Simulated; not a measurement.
# Tl4Br4, r2SCAN: a self-consistent calculation at fixed positions

Program: an electronic-structure code (development build), plane waves with its own PAW datasets. The cell is strained, with displaced atoms. It was generated, and needn't be a real material. It carries a charge of -1 e.

## Input

Lengths are in Å, energies in eV and positions fractional. Keys for the starting density, mixing and convergence are left out.

```yaml
crystal:
  lattice:
    - [7.927702, 3.952381, 0.01156]
    - [-0.029665, 7.964091, 0.014328]
    - [0.002198, 0.007164, 3.988692]
  atoms:
    - { symbol: Tl, position: [0.983353, 0.007795, 0.986601] }
    - { symbol: Tl, position: [0.991363, 0.50774, 0.000502] }
    - { symbol: Tl, position: [0.51552, 0.236372, 0.948087] }
    - { symbol: Tl, position: [0.516675, 0.716762, 0.990519] }
    - { symbol: Br, position: [0.281234, 0.107657, 0.532195] }
    - { symbol: Br, position: [0.263505, 0.607111, 0.545828] }
    - { symbol: Br, position: [0.755841, 0.368909, 0.526324] }
    - { symbol: Br, position: [0.755548, 0.844892, 0.492882] }
kpoints:
  mp_grid: { grid: [3, 3, 5], shift: [0.5, 0.5, 0.5] }
magnetization:
  spin_polarized: false
scf:
  occupations: { method: methfessel_paxton, width: 0.0102 }
  lower_state_search: "off"
hamiltonian:
  pseudopotentials: { kind: paw }
  xc: r2scan
total_charge: -1
basis:
  ecutwfc: 500
```

## Result

- Free energy: -57005.6816 eV per cell, -7125.7102 eV per atom (its zero depends on the PAW datasets)
- Energy extrapolated to zero smearing: -57005.6816 eV per cell
- Valence electrons: 81
- k-points at the start of the run: 23
- Spin: not polarised

Electrons near each atom are the smooth valence density's integral over a sphere (radii in Å: Tl 1.40, Br 1.40). The spheres may overlap, only waves up to 11 Å⁻¹ are summed, and the values aren't ionic charges.

| Atom | Electrons |
|---|---|
| Tl 1 | 11.18 |
| Tl 2 | 11.19 |
| Tl 3 | 11.20 |
| Tl 4 | 11.19 |
| Br 5 | 6.09 |
| Br 6 | 6.09 |
| Br 7 | 6.12 |
| Br 8 | 6.11 |

Long-wave Fourier components of the smooth valence density, as the integral over the cell of the density times exp(-iG·r), in electrons:

| h k l | d, Å | Re | Im |
|---|---|---|---|
| 1 0 0 | 7.942 | -1.27 | 4.26 |
| 0 1 0 | 7.141 | -2.09 | 0.34 |
| 1 1 0 | 7.098 | 0.20 | 0.43 |
| 1 -1 0 | 4.425 | 1.11 | -0.65 |
| 2 1 0 | 4.394 | 0.26 | 1.12 |
| 0 0 1 | 3.989 | 17.7 | 6.62 |
| 1 2 0 | 3.982 | 17.7 | 0.73 |
| 2 0 0 | 3.971 | 17.7 | 2.21 |
| 0 2 0 | 3.570 | 0.70 | -6.36 |
| 1 0 1 | 3.566 | 2.18 | 0.04 |
| 1 0 -1 | 3.563 | 0.17 | 5.26 |
| 2 2 0 | 3.549 | 1.72 | -0.31 |
| 0 1 1 | 3.486 | 1.80 | -0.01 |
| 1 1 1 | 3.483 | -0.25 | 1.67 |

This state isn't known to be the ground state.
